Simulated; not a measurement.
# K2Rh4P4, PBE: a self-consistent calculation at fixed positions

Program: an electronic-structure code (development build), plane waves with its own PAW datasets. The cell is strained, with displaced atoms. It was generated, and needn't be a real material.

## Input

Lengths are in Å, energies in eV and positions fractional. Keys for the starting density, mixing and convergence are left out.

```yaml
crystal:
  lattice:
    - [-1.890449, 1.889401, 6.333951]
    - [3.792482, 0.00288, 0.002603]
    - [0.005759, 7.593221, -0.00893]
  atoms:
    - { symbol: K, position: [0.002175, 0.999308, 0.004437] }
    - { symbol: K, position: [0.004243, 0.9987, 0.494705] }
    - { symbol: Rh, position: [0.503132, 0.26356, 0.618615] }
    - { symbol: Rh, position: [0.505509, 0.247754, 0.124262] }
    - { symbol: Rh, position: [0.500524, 0.736664, 0.880345] }
    - { symbol: Rh, position: [0.513953, 0.746481, 0.373299] }
    - { symbol: P, position: [0.716035, 0.34746, 0.314107] }
    - { symbol: P, position: [0.724469, 0.34601, 0.812306] }
    - { symbol: P, position: [0.275777, 0.643602, 0.174084] }
    - { symbol: P, position: [0.275087, 0.652347, 0.672356] }
kpoints:
  mp_grid: { grid: [3, 5, 3], shift: [0.0, 0.5, 0.0] }
magnetization:
  spin_polarized: false
scf:
  occupations: { method: fermi_dirac }
  lower_state_search: "off"
hamiltonian:
  pseudopotentials: { kind: paw }
  xc: pbe
basis:
  ecutwfc: 420
```

## Result

- Free energy: -31716.3899 eV per cell, -3171.6390 eV per atom (its zero depends on the PAW datasets)
- Energy extrapolated to zero smearing: -31716.3500 eV per cell
- Valence electrons: 106
- k-points at the start of the run: 23
- Spin: not polarised

Electrons near each atom are the smooth valence density's integral over a sphere (radii in Å: K 1.40, Rh 1.40, P 1.39). The spheres may overlap, only waves up to 11 Å⁻¹ are summed, and the values aren't ionic charges.

| Atom | Electrons |
|---|---|
| K 1 | 7.91 |
| K 2 | 7.91 |
| Rh 3 | 16.64 |
| Rh 4 | 16.67 |
| Rh 5 | 16.61 |
| Rh 6 | 16.71 |
| P 7 | 5.13 |
| P 8 | 4.85 |
| P 9 | 4.83 |
| P 10 | 4.78 |

Long-wave Fourier components of the smooth valence density, as its integral over the cell times exp(-iG·r), in electrons:

| h k l | d, Å | Re | Im |
|---|---|---|---|
| 0 0 1 | 7.279 | 0.02 | -1.38 |
| 1 0 0 | 6.338 | -48.2 | 1.86 |
| 1 0 1 | 5.641 | 0.94 | -0.07 |
| 1 0 -1 | 4.221 | -0.95 | -1.05 |
| 0 0 2 | 3.639 | 7.05 | -0.46 |
| 0 1 0 | 3.635 | 3.75 | -0.03 |
| 1 0 2 | 3.635 | 3.16 | -0.78 |
| 1 -1 0 | 3.632 | 7.40 | -0.37 |
| 0 1 1 | 3.365 | 0.34 | -0.97 |
| 1 -1 1 | 3.360 | -1.04 | 1.03 |
| 2 0 1 | 3.266 | -1.62 | 0.42 |
| 2 0 0 | 3.169 | 47.3 | -3.87 |
| 1 -1 -1 | 3.150 | -1.07 | 0.59 |
| 0 1 -1 | 3.149 | 0.26 | 1.95 |

This state isn't known to be the ground state.
